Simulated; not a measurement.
# Cr2P2, PBE +U: a self-consistent calculation at fixed positions

Program: an electronic-structure code (development build), plane waves with its own PAW datasets. The cell is a known structure type with other elements put in, at an estimated volume. It was generated, and needn't be a real material.

## Input

Lengths are in Å, energies in eV and positions fractional. Keys for the starting density, mixing and convergence are left out.

```yaml
crystal:
  lattice:
    - [5.0546333, 2.52731665, 2.52731665]
    - [2.52731665, 5.0546333, 2.52731665]
    - [2.52731665, 2.52731665, 5.0546333]
  atoms:
    - { symbol: Cr, position: [0.0, 0.0, 0.0], spin: 3.0 }
    - { symbol: Cr, position: [0.5, 0.5, 0.5], spin: 3.0 }
    - { symbol: P, position: [0.25, 0.25, 0.25] }
    - { symbol: P, position: [0.75, 0.75, 0.75] }
kpoints:
  mp_grid: { grid: [6, 6, 6], shift: [0.5, 0.5, 0.5] }
magnetization:
  spin_polarized: true
scf:
  occupations: { method: fermi_dirac }
hamiltonian:
  pseudopotentials: { kind: paw }
  xc: pbe
  hubbard:
    projectors: all-electron-ortho-atomic
    sites: [{ species: Cr, l: d, u_eff: 4.83 }]
basis:
  ecutwfc: 420
```

## Result

- Free energy: -8262.0452 eV per cell, -2065.5113 eV per atom (its zero depends on the PAW datasets)
- Energy extrapolated to zero smearing: -8262.0121 eV per cell
- Valence electrons: 38
- k-points at the start of the run: 28
- Spin: collinear
- Total spin moment of the cell: about 6.3 μB

Electrons near each atom are the smooth valence density's integral over a sphere (radii in Å: Cr 1.40, P 1.39). The spheres may overlap, only waves up to 11 Å⁻¹ are summed, and the values aren't ionic charges. The spin moments are the program's own, from other spheres that don't overlap.

| Atom | Electrons | Spin moment, μB |
|---|---|---|
| Cr 1 | 13.24 | 3.38 |
| Cr 2 | 13.24 | 3.38 |
| P 3 | 4.66 | -0.45 |
| P 4 | 4.66 | -0.45 |

Long-wave Fourier components of the smooth valence density, as the integral over the cell of the density times exp(-iG·r), in electrons:

| h k l | d, Å | Re | Im |
|---|---|---|---|
| 0 1 1 | 2.918 | 15.0 | 0.00 |
| 1 0 1 | 2.918 | 15.0 | 0.00 |
| 1 1 0 | 2.918 | 15.0 | 0.00 |
| 2 2 2 | 2.918 | 15.0 | 0.00 |
| 1 2 1 | 2.527 | 18.8 | 0.00 |
| 1 1 2 | 2.527 | 18.8 | 0.00 |
| 2 1 1 | 2.527 | 18.8 | 0.00 |
| 0 1 -1 | 1.787 | 11.8 | 0.00 |
| 1 0 -1 | 1.787 | 11.8 | 0.00 |
| 1 -1 0 | 1.787 | 11.8 | 0.00 |
| 2 3 3 | 1.787 | 11.8 | 0.00 |
| 3 2 3 | 1.787 | 11.8 | 0.00 |
| 3 3 2 | 1.787 | 11.8 | 0.00 |
| 0 0 2 | 1.524 | 9.70 | 0.00 |

This state isn't known to be the ground state.
